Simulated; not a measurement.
# InK3F6, r2SCAN: a self-consistent calculation at fixed positions

Program: an electronic-structure code (development build), plane waves with its own PAW datasets. The cell is a known structure type with other elements put in, then strained and with its atoms displaced. It was generated, and needn't be a real material.

## Input

Lengths are in Å, energies in eV and positions fractional. Keys for the starting density, mixing and convergence are left out.

```yaml
crystal:
  lattice:
    - [-0.00338, 4.458899, 4.405203]
    - [4.493014, -0.084732, 4.486555]
    - [4.353843, 4.401079, 0.054439]
  atoms:
    - { symbol: In, position: [0.010293, 0.013766, 0.007909] }
    - { symbol: K, position: [0.514166, 0.474176, 0.507648] }
    - { symbol: K, position: [0.280543, 0.238527, 0.240178] }
    - { symbol: K, position: [0.743308, 0.762095, 0.743108] }
    - { symbol: F, position: [0.24674, 0.228194, 0.743519] }
    - { symbol: F, position: [0.728299, 0.775311, 0.241414] }
    - { symbol: F, position: [0.782984, 0.218052, 0.207281] }
    - { symbol: F, position: [0.229289, 0.769211, 0.760968] }
    - { symbol: F, position: [0.239006, 0.772597, 0.227409] }
    - { symbol: F, position: [0.771373, 0.199527, 0.785645] }
kpoints:
  mp_grid: { grid: [4, 4, 4], shift: [0.5, 0.0, 0.0] }
magnetization:
  spin_polarized: false
scf:
  occupations: { method: fermi_dirac, width: 0.0481 }
  lower_state_search: "off"
hamiltonian:
  pseudopotentials: { kind: paw }
  xc: r2scan
basis:
  ecutwfc: 500
```

## Result

- Free energy: -15108.5510 eV per cell, -1510.8551 eV per atom (its zero depends on the PAW datasets)
- Energy extrapolated to zero smearing: -15108.5510 eV per cell
- Valence electrons: 82
- k-points at the start of the run: 32
- Spin: not polarised

Electrons near each atom are the smooth valence density's integral over a sphere (radii in Å: In 1.40, K 1.40, F 0.96). The spheres may overlap, only waves up to 11 Å⁻¹ are summed, and the values aren't ionic charges.

| Atom | Electrons |
|---|---|
| In 1 | 12.13 |
| K 2 | 8.04 |
| K 3 | 7.78 |
| K 4 | 7.78 |
| F 5 | 6.77 |
| F 6 | 6.72 |
| F 7 | 6.85 |
| F 8 | 6.72 |
| F 9 | 6.75 |
| F 10 | 6.75 |

Long-wave Fourier components of the smooth valence density, as the integral over the cell of the density times exp(-iG·r), in electrons:

| h k l | d, Å | Re | Im |
|---|---|---|---|
| 0 1 0 | 5.242 | 11.3 | -1.60 |
| 1 0 0 | 5.115 | 4.21 | -0.08 |
| 1 1 1 | 5.112 | 7.25 | -1.70 |
| 0 0 1 | 5.027 | 7.85 | 0.01 |
| 1 0 1 | 4.471 | 16.4 | 1.63 |
| 0 1 1 | 4.422 | 16.6 | -1.80 |
| 1 1 0 | 4.417 | 15.8 | -0.07 |
| 1 -1 0 | 3.195 | 13.1 | 1.22 |
| 1 2 1 | 3.174 | 12.7 | -3.03 |
| 0 1 -1 | 3.151 | 13.2 | -1.10 |
| 2 1 1 | 3.134 | 12.0 | -4.68 |
| 1 1 2 | 3.095 | 12.7 | -1.74 |
| 1 0 -1 | 3.078 | 12.4 | -0.43 |
| 1 -1 1 | 2.726 | -0.41 | 2.40 |

This state isn't known to be the ground state.
